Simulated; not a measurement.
# Pr4Sb4, a composed functional: a self-consistent calculation at fixed positions

Program: an electronic-structure code (development build), plane waves with its own PAW datasets. The cell is disordered. It was generated, and needn't be a real material.

## Input

Lengths are in Å, energies in eV and positions fractional. Keys for the starting density, mixing and convergence are left out.

```yaml
crystal:
  lattice:
    - [6.048416, -0.726288, -0.554036]
    - [0.188665, 6.623682, 0.800371]
    - [-0.419976, 0.466784, 7.168045]
  atoms:
    - { symbol: Pr, position: [0.096551, 0.032379, 0.827545] }
    - { symbol: Pr, position: [0.764059, 0.539667, 0.897293] }
    - { symbol: Pr, position: [0.926303, 0.832578, 0.297566] }
    - { symbol: Pr, position: [0.507455, 0.124659, 0.450803] }
    - { symbol: Sb, position: [0.28979, 0.410517, 0.058349] }
    - { symbol: Sb, position: [0.419072, 0.660753, 0.347549] }
    - { symbol: Sb, position: [0.170721, 0.520841, 0.65662] }
    - { symbol: Sb, position: [0.995351, 0.315691, 0.340693] }
kpoints:
  mp_grid: { grid: [3, 3, 3], shift: [0.0, 0.0, 0.0] }
magnetization:
  spin_polarized: false
scf:
  occupations: { method: cold, width: 0.1046 }
  lower_state_search: "off"
hamiltonian:
  pseudopotentials: { kind: paw }
  xc: { exchange: { pbe: 0.74, rpbe: 0.26 }, correlation: pbesol }
basis:
  ecutwfc: 420
```

## Result

- Free energy: -53777.3258 eV per cell, -6722.1657 eV per atom (its zero depends on the PAW datasets)
- Energy extrapolated to zero smearing: -53777.2650 eV per cell
- Valence electrons: 112
- k-points at the start of the run: 14
- Spin: not polarised

Electrons near each atom are the smooth valence density's integral over a sphere (radii in Å: Pr 1.40, Sb 1.40). The spheres may overlap, only waves up to 11 Å⁻¹ are summed, and the values aren't ionic charges.

| Atom | Electrons |
|---|---|
| Pr 1 | 10.38 |
| Pr 2 | 10.39 |
| Pr 3 | 10.43 |
| Pr 4 | 10.38 |
| Sb 5 | 13.23 |
| Sb 6 | 13.20 |
| Sb 7 | 13.21 |
| Sb 8 | 13.22 |

Long-wave Fourier components of the smooth valence density, as its integral over the cell times exp(-iG·r), in electrons:

| h k l | d, Å | Re | Im |
|---|---|---|---|
| 0 0 1 | 7.005 | -9.63 | -13.5 |
| 0 1 0 | 6.545 | -23.7 | -3.98 |
| 1 0 0 | 6.026 | 12.9 | -20.3 |
| 0 1 1 | 5.246 | -5.86 | -2.85 |
| 1 0 -1 | 4.922 | 0.70 | -5.06 |
| 1 -1 0 | 4.607 | 7.42 | 17.1 |
| 0 1 -1 | 4.423 | -7.55 | -1.55 |
| 1 -1 -1 | 4.325 | 7.35 | -9.21 |
| 1 0 1 | 4.281 | 6.31 | 7.17 |
| 1 1 0 | 4.277 | -4.09 | 6.02 |
| 1 1 1 | 3.668 | 1.05 | -5.08 |
| 1 1 -1 | 3.632 | 0.49 | -0.62 |
| 0 0 2 | 3.502 | -5.87 | 22.6 |
| 1 -1 1 | 3.502 | 31.6 | -11.8 |

This state isn't known to be the ground state.
